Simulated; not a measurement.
# Li8Bi3, a composed functional: a self-consistent calculation at fixed positions

Program: an electronic-structure code (development build), plane waves with its own PAW datasets. The cell is a known structure type with other elements put in, at an estimated volume. It was generated, and needn't be a real material.

## Input

Lengths are in Å, energies in eV and positions fractional. Keys for the starting density, mixing and convergence are left out.

```yaml
crystal:
  lattice:
    - [0.0, 4.744601, 0.0]
    - [4.109262, -2.372301, 0.0]
    - [2.739062, 0.0, -10.654817]
  atoms:
    - { symbol: Li, position: [0.1818, 0.3636, 0.4545] }
    - { symbol: Li, position: [0.8182, 0.6364, 0.5455] }
    - { symbol: Li, position: [0.0909, 0.1818, 0.7273] }
    - { symbol: Li, position: [0.9091, 0.8182, 0.2727] }
    - { symbol: Bi, position: [0.4545, 0.909, 0.6364] }
    - { symbol: Bi, position: [0.5455, 0.091, 0.3636] }
    - { symbol: Bi, position: [0.0, 0.0, 0.0] }
    - { symbol: Li, position: [0.2727, 0.5454, 0.1818] }
    - { symbol: Li, position: [0.7273, 0.4546, 0.8182] }
    - { symbol: Li, position: [0.3636, 0.7272, 0.9091] }
    - { symbol: Li, position: [0.6364, 0.2728, 0.0909] }
kpoints:
  mp_grid: { grid: [5, 5, 2], shift: [0.0, 0.0, 0.5] }
magnetization:
  spin_polarized: false
scf:
  occupations: { method: fermi_dirac }
  lower_state_search: "off"
hamiltonian:
  pseudopotentials: { kind: paw }
  xc: { exchange: rpbe, correlation: pbe }
basis:
  ecutwfc: 420
```

## Result

- Free energy: -38884.1316 eV per cell, -3534.9211 eV per atom (its zero depends on the PAW datasets)
- Energy extrapolated to zero smearing: -38884.0805 eV per cell
- Valence electrons: 69
- k-points at the start of the run: 15
- Spin: not polarised

Electrons near each atom are the smooth valence density's integral over a sphere (radii in Å: Li 1.40, Bi 1.40). The spheres may overlap, only waves up to 11 Å⁻¹ are summed, and the values aren't ionic charges.

| Atom | Electrons |
|---|---|
| Li 1 | 2.63 |
| Li 2 | 2.63 |
| Li 3 | 2.70 |
| Li 4 | 2.70 |
| Bi 5 | 13.02 |
| Bi 6 | 13.02 |
| Bi 7 | 12.97 |
| Li 8 | 2.50 |
| Li 9 | 2.50 |
| Li 10 | 2.70 |
| Li 11 | 2.70 |

Long-wave Fourier components of the smooth valence density, as its integral over the cell times exp(-iG·r), in electrons:

| h k l | d, Å | Re | Im |
|---|---|---|---|
| 0 0 1 | 10.655 | -3.45 | 0.00 |
| 0 0 2 | 5.327 | 6.78 | 0.00 |
| 0 1 1 | 4.076 | -7.54 | 0.00 |
| 1 0 0 | 4.075 | -7.52 | 0.00 |
| 1 -1 0 | 4.075 | -7.52 | 0.00 |
| 0 1 0 | 3.980 | 21.7 | 0.00 |
| 1 -1 -1 | 3.980 | 21.8 | 0.00 |
| 1 0 1 | 3.980 | 21.8 | 0.00 |
| 0 1 2 | 3.654 | 13.7 | 0.00 |
| 1 0 -1 | 3.654 | 13.7 | 0.00 |
| 1 -1 1 | 3.654 | 13.7 | 0.00 |
| 0 0 3 | 3.552 | 19.9 | 0.00 |
| 0 1 -1 | 3.457 | 5.18 | 0.00 |
| 1 0 2 | 3.457 | 5.17 | 0.00 |

This state isn't known to be the ground state.
